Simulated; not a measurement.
# ThIr5, r2SCAN: a self-consistent calculation at fixed positions

Program: an electronic-structure code (development build), plane waves with its own PAW datasets. The cell matches entry 1539215 of the Crystallography Open Database, at 1.000 times its volume per atom.

## Input

Lengths are in Å, energies in eV and positions fractional. Keys for the starting density, mixing and convergence are left out.

```yaml
crystal:
  lattice:
    - [5.335133, 0.0, 0.0]
    - [-2.667566, 4.620365, 0.0]
    - [0.0, 0.0, 4.286107]
  atoms:
    - { symbol: Th, position: [0.0, 0.0, 0.0] }
    - { symbol: Ir, position: [0.5, 0.0, 0.5] }
    - { symbol: Ir, position: [0.5, 0.5, 0.5] }
    - { symbol: Ir, position: [0.0, 0.5, 0.5] }
    - { symbol: Ir, position: [0.3333, 0.6667, 0.0] }
    - { symbol: Ir, position: [0.6666, 0.3333, 0.0] }
kpoints:
  mp_grid: { grid: [4, 4, 4], shift: [0.0, 0.0, 0.5] }
magnetization:
  spin_polarized: false
scf:
  occupations: { method: fermi_dirac }
  lower_state_search: "off"
hamiltonian:
  pseudopotentials: { kind: paw }
  xc: r2scan
basis:
  ecutwfc: 500
```

## Result

- Free energy: -72990.9339 eV per cell, -12165.1557 eV per atom (its zero depends on the PAW datasets)
- Energy extrapolated to zero smearing: -72990.8153 eV per cell
- Valence electrons: 97
- k-points at the start of the run: 14
- Spin: not polarised

Electrons near each atom are the smooth valence density's integral over a sphere (radii in Å: Th 1.40, Ir 1.40). The spheres may overlap, only waves up to 11 Å⁻¹ are summed, and the values aren't ionic charges.

| Atom | Electrons |
|---|---|
| Th 1 | 8.51 |
| Ir 2 | 16.22 |
| Ir 3 | 16.22 |
| Ir 4 | 16.22 |
| Ir 5 | 16.25 |
| Ir 6 | 16.25 |

Long-wave Fourier components of the smooth valence density, as its integral over the cell times exp(-iG·r), in electrons:

| h k l | d, Å | Re | Im |
|---|---|---|---|
| 0 1 0 | 4.620 | -19.7 | 0.00 |
| 1 0 0 | 4.620 | -19.7 | 0.00 |
| 1 -1 0 | 4.620 | -19.7 | 0.00 |
| 0 0 1 | 4.286 | -6.17 | 0.00 |
| 0 1 1 | 3.142 | 4.11 | 0.00 |
| 0 1 -1 | 3.142 | 4.11 | 0.00 |
| 1 0 1 | 3.142 | 4.10 | 0.00 |
| 1 0 -1 | 3.142 | 4.10 | 0.00 |
| 1 -1 1 | 3.142 | 4.10 | 0.00 |
| 1 -1 -1 | 3.142 | 4.10 | 0.00 |
| 1 1 0 | 2.668 | 11.4 | 0.01 |
| 1 -2 0 | 2.668 | 11.4 | 0.01 |
| 2 -1 0 | 2.668 | 11.4 | 0.01 |
| 0 2 0 | 2.310 | 16.2 | 0.00 |

This state isn't known to be the ground state.
